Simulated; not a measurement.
# Co8B2Ce2, a composed functional: a self-consistent calculation at fixed positions

Program: an electronic-structure code (development build), plane waves with its own PAW datasets. The cell matches entry 1511023 of the Crystallography Open Database, at 1.016 times its volume per atom.

## Input

Lengths are in Å, energies in eV and positions fractional. Keys for the starting density, mixing and convergence are left out.

```yaml
crystal:
  lattice:
    - [5.0315191, 0.0, 0.0]
    - [-2.51575955, 4.35742623, 0.0]
    - [0.0, 0.0, 6.96872935]
  atoms:
    - { symbol: Co, position: [0.3333, 0.6667, 0.0] }
    - { symbol: Co, position: [0.6666, 0.3333, 0.0] }
    - { symbol: B, position: [0.3333, 0.6667, 0.5] }
    - { symbol: B, position: [0.6666, 0.3333, 0.5] }
    - { symbol: Co, position: [0.5, 0.0, 0.287] }
    - { symbol: Co, position: [0.5, 0.5, 0.287] }
    - { symbol: Co, position: [0.0, 0.5, 0.287] }
    - { symbol: Co, position: [0.0, 0.5, 0.713] }
    - { symbol: Co, position: [0.5, 0.5, 0.713] }
    - { symbol: Co, position: [0.5, 0.0, 0.713] }
    - { symbol: Ce, position: [0.0, 0.0, 0.5] }
    - { symbol: Ce, position: [0.0, 0.0, 0.0] }
kpoints:
  mp_grid: { grid: [4, 4, 3], shift: [0.0, 0.0, 0.0] }
magnetization:
  spin_polarized: false
scf:
  occupations: { method: methfessel_paxton, width: 0.0256 }
  lower_state_search: "off"
hamiltonian:
  pseudopotentials: { kind: paw }
  xc:
    exchange: { pbe: { weight: 1.0, kappa: 0.75, mu: 0.1098 } }
    correlation: lda
basis:
  ecutwfc: 420
```

## Result

- Free energy: -54252.2586 eV per cell, -4521.0216 eV per atom (its zero depends on the PAW datasets)
- Energy extrapolated to zero smearing: -54252.2589 eV per cell
- Valence electrons: 166
- k-points at the start of the run: 14
- Spin: not polarised

Electrons near each atom are the smooth valence density's integral over a sphere (radii in Å: Co 1.39, B 1.15, Ce 1.40). The spheres may overlap, only waves up to 11 Å⁻¹ are summed, and the values aren't ionic charges.

| Atom | Electrons |
|---|---|
| Co 1 | 16.79 |
| Co 2 | 16.79 |
| B 3 | 3.07 |
| B 4 | 3.07 |
| Co 5 | 17.12 |
| Co 6 | 17.13 |
| Co 7 | 17.13 |
| Co 8 | 17.13 |
| Co 9 | 17.13 |
| Co 10 | 17.12 |
| Ce 11 | 9.40 |
| Ce 12 | 9.42 |

Long-wave Fourier components of the smooth valence density, as its integral over the cell times exp(-iG·r), in electrons:

| h k l | d, Å | Re | Im |
|---|---|---|---|
| 0 0 1 | 6.969 | 4.67 | 0.00 |
| 0 1 0 | 4.357 | -31.2 | 0.00 |
| 1 0 0 | 4.357 | -31.2 | -0.01 |
| 1 -1 0 | 4.357 | -31.2 | -0.01 |
| 0 1 1 | 3.695 | -5.66 | 0.00 |
| 0 1 -1 | 3.695 | -5.66 | 0.00 |
| 1 0 1 | 3.695 | -5.67 | 0.00 |
| 1 0 -1 | 3.695 | -5.67 | 0.00 |
| 1 -1 1 | 3.695 | -5.67 | 0.00 |
| 1 -1 -1 | 3.695 | -5.67 | 0.00 |
| 0 0 2 | 3.484 | -30.4 | 0.00 |
| 0 1 2 | 2.721 | 15.9 | 0.00 |
| 0 1 -2 | 2.721 | 15.9 | 0.00 |
| 1 0 2 | 2.721 | 15.9 | 0.00 |

This state isn't known to be the ground state.
